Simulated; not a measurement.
# Ge3Er, PBE: a self-consistent calculation at fixed positions

Program: an electronic-structure code (development build), plane waves with its own PAW datasets. The cell is a known structure type with other elements put in, then strained and with its atoms displaced. It was generated, and needn't be a real material.

## Input

Lengths are in Å, energies in eV and positions fractional. Keys for the starting density, mixing and convergence are left out.

```yaml
crystal:
  lattice:
    - [4.139736, -0.012547, 0.068458]
    - [-0.012547, 4.223846, 0.005127]
    - [0.068458, 0.005127, 4.167143]
  atoms:
    - { symbol: Ge, position: [0.947015, 0.507628, 0.528739] }
    - { symbol: Ge, position: [0.492789, 0.034869, 0.536067] }
    - { symbol: Ge, position: [0.502473, 0.488891, 0.985663] }
    - { symbol: Er, position: [5.8e-05, 0.0343, 0.920948] }
kpoints:
  mp_grid: { grid: [4, 4, 4], shift: [0.5, 0.5, 0.5] }
magnetization:
  spin_polarized: false
scf:
  occupations: { method: fermi_dirac }
  lower_state_search: "off"
hamiltonian:
  pseudopotentials: { kind: paw }
  xc: pbe
basis:
  ecutwfc: 420
```

## Result

- Free energy: -24971.5072 eV per cell, -6242.8768 eV per atom (its zero depends on the PAW datasets)
- Energy extrapolated to zero smearing: -24971.2983 eV per cell
- Valence electrons: 64
- k-points at the start of the run: 32
- Spin: not polarised

Electrons near each atom are the smooth valence density's integral over a sphere (radii in Å: Ge 1.40, Er 1.40). The spheres may overlap, only waves up to 11 Å⁻¹ are summed, and the values aren't ionic charges.

| Atom | Electrons |
|---|---|
| Ge 1 | 13.06 |
| Ge 2 | 13.08 |
| Ge 3 | 13.02 |
| Er 4 | 20.41 |

Long-wave Fourier components of the smooth valence density, as its integral over the cell times exp(-iG·r), in electrons:

| h k l | d, Å | Re | Im |
|---|---|---|---|
| 0 1 0 | 4.224 | 5.49 | -6.46 |
| 0 0 1 | 4.165 | 4.38 | 13.9 |
| 1 0 0 | 4.138 | 5.46 | 3.31 |
| 1 0 1 | 2.985 | 3.03 | 3.06 |
| 0 1 1 | 2.970 | 5.06 | 4.49 |
| 1 -1 0 | 2.965 | 5.46 | -3.79 |
| 0 1 -1 | 2.962 | 1.14 | -8.11 |
| 1 1 0 | 2.947 | 4.95 | -3.62 |
| 1 0 -1 | 2.888 | 3.85 | -7.91 |
| 1 -1 1 | 2.441 | 34.6 | 10.2 |
| 1 1 1 | 2.435 | 36.5 | 2.25 |
| 1 -1 -1 | 2.391 | 34.4 | 3.53 |
| 1 1 -1 | 2.378 | 33.2 | -4.06 |
| 0 2 0 | 2.112 | 31.8 | -7.44 |

This state isn't known to be the ground state.
